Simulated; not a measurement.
# Ga2CdS4Ba2Pd2Se4, r2SCAN: a self-consistent calculation at fixed positions

Program: an electronic-structure code (development build), plane waves with its own PAW datasets. The cell is a stack of two films. It was generated, and needn't be a real material.

## Input

Lengths are in Å, energies in eV and positions fractional. Keys for the starting density, mixing and convergence are left out.

```yaml
crystal:
  lattice:
    - [5.080083, 0.017336, -0.028146]
    - [1.37223, 9.687335, 0.145466]
    - [-0.04192, 0.122805, 7.760559]
  atoms:
    - { symbol: Ga, position: [0.288924, 0.989, 0.271714] }
    - { symbol: Ga, position: [0.487503, 0.593663, 0.173084] }
    - { symbol: Cd, position: [0.662942, 0.2305, 0.091903] }
    - { symbol: S, position: [0.162765, 0.805649, 0.212249] }
    - { symbol: S, position: [0.306506, 0.420436, 0.154866] }
    - { symbol: S, position: [0.530476, 0.020103, 0.037341] }
    - { symbol: S, position: [0.96648, 0.18291, 0.33897] }
    - { symbol: Ba, position: [0.14299, 0.101599, 0.847062] }
    - { symbol: Ba, position: [0.651669, 0.445768, 0.57639] }
    - { symbol: Pd, position: [0.664234, 0.852524, 0.587048] }
    - { symbol: Pd, position: [0.146744, 0.689307, 0.851879] }
    - { symbol: Se, position: [0.135474, 0.819267, 0.58677] }
    - { symbol: Se, position: [0.657467, 0.724264, 0.848038] }
    - { symbol: Se, position: [0.665758, 0.111923, 0.58908] }
    - { symbol: Se, position: [0.147265, 0.414249, 0.858654] }
kpoints:
  mp_grid: { grid: [4, 2, 3], shift: [0.5, 0.5, 0.5] }
magnetization:
  spin_polarized: false
scf:
  occupations: { method: fermi_dirac }
  lower_state_search: "off"
hamiltonian:
  pseudopotentials: { kind: paw }
  xc: r2scan
basis:
  ecutwfc: 500
```

## Result

- Free energy: -67290.0521 eV per cell, -4486.0035 eV per atom (its zero depends on the PAW datasets)
- Energy extrapolated to zero smearing: -67289.9013 eV per cell
- Valence electrons: 190
- k-points at the start of the run: 12
- Spin: not polarised

Electrons near each atom are the smooth valence density's integral over a sphere (radii in Å: Ga 1.40, Cd 1.40, S 1.32, Ba 1.40, Pd 1.40, Se 1.40). The spheres may overlap, only waves up to 11 Å⁻¹ are summed, and the values aren't ionic charges.

| Atom | Electrons |
|---|---|
| Ga 1 | 12.32 |
| Ga 2 | 12.15 |
| Cd 3 | 18.92 |
| S 4 | 5.41 |
| S 5 | 5.51 |
| S 6 | 5.63 |
| S 7 | 5.29 |
| Ba 8 | 7.54 |
| Ba 9 | 7.30 |
| Pd 10 | 17.38 |
| Pd 11 | 17.32 |
| Se 12 | 15.15 |
| Se 13 | 15.14 |
| Se 14 | 15.00 |
| Se 15 | 15.06 |

Long-wave Fourier components of the smooth valence density, as its integral over the cell times exp(-iG·r), in electrons:

| h k l | d, Å | Re | Im |
|---|---|---|---|
| 0 1 0 | 9.679 | 14.5 | 18.4 |
| 0 0 1 | 7.757 | 12.0 | 24.1 |
| 0 1 1 | 6.149 | -54.7 | -18.1 |
| 0 1 -1 | 5.962 | -2.55 | -6.80 |
| 1 0 0 | 5.027 | -17.3 | -0.17 |
| 0 2 0 | 4.840 | -22.4 | -4.05 |
| 1 1 0 | 4.750 | 13.5 | 15.1 |
| 1 0 -1 | 4.248 | 3.72 | -34.0 |
| 1 -1 0 | 4.220 | -20.7 | 6.93 |
| 1 0 1 | 4.189 | -8.62 | 3.63 |
| 0 2 1 | 4.166 | -17.2 | -39.3 |
| 1 1 1 | 4.053 | -19.8 | -23.7 |
| 0 2 -1 | 4.049 | -2.97 | -2.54 |
| 1 1 -1 | 4.049 | 15.4 | 28.0 |

This state isn't known to be the ground state.
